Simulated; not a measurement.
# S4Ga2Na2, a composed functional: a self-consistent calculation at fixed positions

Program: an electronic-structure code (development build), plane waves with its own PAW datasets. The cell is a known structure type with other elements put in, then strained and with its atoms displaced. It was generated, and needn't be a real material.

## Input

Lengths are in Å, energies in eV and positions fractional. Keys for the starting density, mixing and convergence are left out.

```yaml
crystal:
  lattice:
    - [1.666409, 2.911065, -0.002625]
    - [-1.686259, 2.922525, 0.020141]
    - [-0.098204, 0.043625, 14.65672]
  atoms:
    - { symbol: S, position: [0.312983, 0.345183, 0.140568] }
    - { symbol: S, position: [0.660651, 0.676611, 0.644201] }
    - { symbol: S, position: [0.322589, 0.343336, 0.352091] }
    - { symbol: S, position: [0.629033, 0.681162, 0.854496] }
    - { symbol: Ga, position: [0.007738, 0.003828, 0.247983] }
    - { symbol: Ga, position: [0.977142, 0.032388, 0.749294] }
    - { symbol: Na, position: [0.975565, 0.005209, 0.998253] }
    - { symbol: Na, position: [0.021459, 0.962588, 0.500531] }
kpoints:
  mp_grid: { grid: [6, 6, 2], shift: [0.0, 0.5, 0.5] }
magnetization:
  spin_polarized: false
scf:
  occupations: { method: cold, width: 0.192 }
  lower_state_search: "off"
hamiltonian:
  pseudopotentials: { kind: paw }
  xc: { exchange: rpw86, correlation: pbe }
basis:
  ecutwfc: 420
```

## Result

- Free energy: -14286.7442 eV per cell, -1785.8430 eV per atom (its zero depends on the PAW datasets)
- Energy extrapolated to zero smearing: -14286.7462 eV per cell
- Valence electrons: 68
- k-points at the start of the run: 36
- Spin: not polarised

Electrons near each atom are the smooth valence density's integral over a sphere (radii in Å: S 1.32, Ga 1.40, Na 1.40). The spheres may overlap, only waves up to 11 Å⁻¹ are summed, and the values aren't ionic charges.

| Atom | Electrons |
|---|---|
| S 1 | 5.43 |
| S 2 | 5.44 |
| S 3 | 5.43 |
| S 4 | 5.44 |
| Ga 5 | 12.05 |
| Ga 6 | 12.07 |
| Na 7 | 8.34 |
| Na 8 | 8.32 |

Long-wave Fourier components of the smooth valence density, as the integral over the cell of the density times exp(-iG·r), in electrons:

| h k l | d, Å | Re | Im |
|---|---|---|---|
| 0 0 1 | 14.655 | 0.28 | 0.16 |
| 0 0 2 | 7.328 | -12.5 | -0.43 |
| 0 0 3 | 4.885 | -0.06 | 0.24 |
| 0 0 4 | 3.664 | 21.4 | 0.20 |
| 0 0 5 | 2.931 | -0.11 | 0.43 |
| 1 1 0 | 2.917 | 25.9 | 0.08 |
| 0 1 0 | 2.915 | 25.5 | -0.31 |
| 1 0 0 | 2.898 | 25.5 | 0.33 |
| 0 1 1 | 2.867 | -5.01 | -1.40 |
| 1 1 1 | 2.864 | 6.91 | 0.48 |
| 1 1 -1 | 2.857 | -6.50 | -0.35 |
| 0 1 -1 | 2.851 | 5.43 | -2.19 |
| 1 0 -1 | 2.848 | 8.13 | 2.32 |
| 1 0 1 | 2.838 | -8.37 | 0.79 |

This state isn't known to be the ground state.
